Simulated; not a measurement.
# S6Se2Ag2, r2SCAN: a self-consistent calculation at fixed positions

Program: an electronic-structure code (development build), plane waves with its own PAW datasets. The cell is a known structure type with other elements put in, then strained and with its atoms displaced. It was generated, and needn't be a real material.

## Input

Lengths are in Å, energies in eV and positions fractional. Keys for the starting density, mixing and convergence are left out.

```yaml
crystal:
  lattice:
    - [6.087232, -0.073827, -0.047743]
    - [-3.034403, 5.463688, 0.091543]
    - [-1.90341, -1.837868, 6.548726]
  atoms:
    - { symbol: S, position: [0.09201, 0.323563, 0.192435] }
    - { symbol: S, position: [0.940491, 0.680108, 0.833216] }
    - { symbol: S, position: [0.316488, 0.242521, 0.730736] }
    - { symbol: S, position: [0.72199, 0.757829, 0.278326] }
    - { symbol: S, position: [0.502419, 0.122852, 0.27044] }
    - { symbol: S, position: [0.464904, 0.834855, 0.70967] }
    - { symbol: Se, position: [0.471609, 0.452138, 0.34988] }
    - { symbol: Se, position: [0.525745, 0.545018, 0.658943] }
    - { symbol: Ag, position: [0.878168, 0.249001, 0.644894] }
    - { symbol: Ag, position: [0.128769, 0.753997, 0.345248] }
kpoints:
  mp_grid: { grid: [4, 4, 3], shift: [0.0, 0.0, 0.5] }
magnetization:
  spin_polarized: false
scf:
  occupations: { method: fermi_dirac }
  lower_state_search: "off"
hamiltonian:
  pseudopotentials: { kind: paw }
  xc: r2scan
basis:
  ecutwfc: 500
```

## Result

- Free energy: -31592.4155 eV per cell, -3159.2416 eV per atom (its zero depends on the PAW datasets)
- Energy extrapolated to zero smearing: -31592.4143 eV per cell
- Valence electrons: 106
- k-points at the start of the run: 26
- Spin: not polarised

Electrons near each atom are the smooth valence density's integral over a sphere (radii in Å: S 1.32, Se 1.40, Ag 1.40). The spheres may overlap, only waves up to 11 Å⁻¹ are summed, and the values aren't ionic charges.

| Atom | Electrons |
|---|---|
| S 1 | 5.59 |
| S 2 | 5.31 |
| S 3 | 5.73 |
| S 4 | 5.60 |
| S 5 | 5.31 |
| S 6 | 5.47 |
| Se 7 | 16.31 |
| Se 8 | 16.38 |
| Ag 9 | 17.93 |
| Ag 10 | 18.07 |

Long-wave Fourier components of the smooth valence density, as its integral over the cell times exp(-iG·r), in electrons:

| h k l | d, Å | Re | Im |
|---|---|---|---|
| 0 0 1 | 6.556 | -35.6 | -0.60 |
| 1 -1 0 | 5.291 | 6.59 | -0.62 |
| 0 1 0 | 5.237 | -23.6 | 0.55 |
| 1 0 0 | 4.924 | -7.01 | -2.06 |
| 1 0 -1 | 4.881 | 23.4 | 0.97 |
| 0 1 -1 | 4.742 | -3.02 | 2.36 |
| 1 -1 -1 | 4.398 | 14.5 | -1.89 |
| 1 -1 1 | 3.885 | -17.1 | -1.15 |
| 0 1 1 | 3.652 | 23.7 | -0.41 |
| 1 0 1 | 3.389 | -9.97 | -0.94 |
| 1 0 -2 | 3.348 | -11.5 | 1.90 |
| 0 0 2 | 3.278 | -31.1 | 0.20 |
| 0 1 -2 | 3.178 | 28.7 | -0.82 |
| 1 -2 0 | 3.114 | -41.1 | 0.25 |

This state isn't known to be the ground state.
